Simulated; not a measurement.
# TlMnRh2, PBE: a self-consistent calculation at fixed positions

Program: an electronic-structure code (development build), plane waves with its own PAW datasets. The cell is a known structure type with other elements put in, at an estimated volume. It was generated, and needn't be a real material.

## Input

Lengths are in Å, energies in eV and positions fractional. Keys for the starting density, mixing and convergence are left out.

```yaml
crystal:
  lattice:
    - [0.0, 3.118888, 3.118888]
    - [3.118888, 0.0, 3.118888]
    - [3.118888, 3.118888, 0.0]
  atoms:
    - { symbol: Tl, position: [0.5, 0.5, 0.5] }
    - { symbol: Mn, position: [0.0, 0.0, 0.0] }
    - { symbol: Rh, position: [0.25, 0.25, 0.25] }
    - { symbol: Rh, position: [0.75, 0.75, 0.75] }
kpoints:
  mp_grid: { grid: [5, 5, 5], shift: [0.0, 0.0, 0.0] }
magnetization:
  spin_polarized: false
scf:
  occupations: { method: fermi_dirac }
  lower_state_search: "off"
hamiltonian:
  pseudopotentials: { kind: paw }
  xc: pbe
basis:
  ecutwfc: 420
```

## Result

- Free energy: -28147.0462 eV per cell, -7036.7615 eV per atom (its zero depends on the PAW datasets)
- Energy extrapolated to zero smearing: -28146.8583 eV per cell
- Valence electrons: 62
- k-points at the start of the run: 10
- Spin: not polarised

Electrons near each atom are the smooth valence density's integral over a sphere (radii in Å: Tl 1.40, Mn 1.40, Rh 1.40). The spheres may overlap, only waves up to 11 Å⁻¹ are summed, and the values aren't ionic charges.

| Atom | Electrons |
|---|---|
| Tl 1 | 11.67 |
| Mn 2 | 14.44 |
| Rh 3 | 16.32 |
| Rh 4 | 16.32 |

Long-wave Fourier components of the smooth valence density, as its integral over the cell times exp(-iG·r), in electrons:

| h k l | d, Å | Re | Im |
|---|---|---|---|
| 0 0 1 | 3.601 | 3.28 | 0.00 |
| 0 1 0 | 3.601 | 3.28 | 0.00 |
| 1 0 0 | 3.601 | 3.28 | 0.00 |
| 1 1 1 | 3.601 | 3.28 | 0.00 |
| 0 1 1 | 3.119 | -4.30 | 0.00 |
| 1 0 1 | 3.119 | -4.30 | 0.00 |
| 1 1 0 | 3.119 | -4.30 | 0.00 |
| 1 2 1 | 2.205 | 28.1 | 0.00 |
| 2 1 1 | 2.205 | 28.1 | 0.00 |
| 0 1 -1 | 2.205 | 28.1 | 0.00 |
| 1 0 -1 | 2.205 | 28.1 | 0.00 |
| 1 1 2 | 2.205 | 28.1 | 0.00 |
| 1 -1 0 | 2.205 | 28.1 | 0.00 |
| 0 1 2 | 1.881 | 3.62 | 0.00 |

This state isn't known to be the ground state.
